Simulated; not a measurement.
# Lu2Te2O8, r2SCAN: a self-consistent calculation at fixed positions

Program: an electronic-structure code (development build), plane waves with its own PAW datasets. The cell is a known structure type with other elements put in, at an estimated volume. It was generated, and needn't be a real material.

## Input

Lengths are in Å, energies in eV and positions fractional. Keys for the starting density, mixing and convergence are left out.

```yaml
crystal:
  lattice:
    - [0.0, 5.29688, 0.0]
    - [5.29688, 0.0, 0.0]
    - [2.64844, 2.64844, -6.311494]
  atoms:
    - { symbol: Lu, position: [0.875, 0.625, 0.75] }
    - { symbol: Lu, position: [0.125, 0.375, 0.25] }
    - { symbol: Te, position: [0.375, 0.125, 0.75] }
    - { symbol: Te, position: [0.625, 0.875, 0.25] }
    - { symbol: O, position: [0.1577, 0.2824, 0.9098] }
    - { symbol: O, position: [0.7824, 0.9325, 0.4098] }
    - { symbol: O, position: [0.4325, 0.8078, 0.9098] }
    - { symbol: O, position: [0.3078, 0.6577, 0.4098] }
    - { symbol: O, position: [0.8423, 0.7176, 0.0902] }
    - { symbol: O, position: [0.2176, 0.0675, 0.5902] }
    - { symbol: O, position: [0.5675, 0.1922, 0.0902] }
    - { symbol: O, position: [0.6922, 0.3423, 0.5902] }
kpoints:
  mp_grid: { grid: [4, 4, 3], shift: [0.5, 0.5, 0.0] }
magnetization:
  spin_polarized: false
scf:
  occupations: { method: fermi_dirac }
  lower_state_search: "off"
hamiltonian:
  pseudopotentials: { kind: paw }
  xc: r2scan
basis:
  ecutwfc: 500
```

## Result

- Free energy: -48023.3445 eV per cell, -4001.9454 eV per atom (its zero depends on the PAW datasets)
- Energy extrapolated to zero smearing: -48023.2726 eV per cell
- Valence electrons: 130
- k-points at the start of the run: 24
- Spin: not polarised

Electrons near each atom are the smooth valence density's integral over a sphere (radii in Å: Lu 1.40, Te 1.40, O 0.95). The spheres may overlap, only waves up to 11 Å⁻¹ are summed, and the values aren't ionic charges.

| Atom | Electrons |
|---|---|
| Lu 1 | 22.44 |
| Lu 2 | 22.44 |
| Te 3 | 16.07 |
| Te 4 | 16.07 |
| O 5 | 5.83 |
| O 6 | 5.83 |
| O 7 | 5.83 |
| O 8 | 5.83 |
| O 9 | 5.83 |
| O 10 | 5.83 |
| O 11 | 5.83 |
| O 12 | 5.83 |

Long-wave Fourier components of the smooth valence density, as its integral over the cell times exp(-iG·r), in electrons:

| h k l | d, Å | Re | Im |
|---|---|---|---|
| 0 1 0 | 4.884 | -6.37 | 0.00 |
| 0 1 1 | 4.884 | -6.37 | 0.00 |
| 1 0 0 | 4.884 | 6.37 | 0.00 |
| 1 0 1 | 4.884 | -6.37 | 0.00 |
| 0 1 2 | 3.295 | 3.11 | 0.00 |
| 0 1 -1 | 3.295 | 3.11 | 0.00 |
| 1 0 2 | 3.295 | -3.11 | 0.00 |
| 1 0 -1 | 3.295 | 3.11 | 0.00 |
| 1 1 0 | 3.221 | -55.8 | 0.00 |
| 1 1 2 | 3.221 | 55.8 | 0.00 |
| 1 -1 1 | 3.221 | 55.8 | 0.00 |
| 1 -1 -1 | 3.221 | -55.8 | 0.00 |
| 0 0 2 | 3.156 | -38.3 | 0.00 |
| 0 2 1 | 2.648 | 29.3 | 0.00 |

This state isn't known to be the ground state.
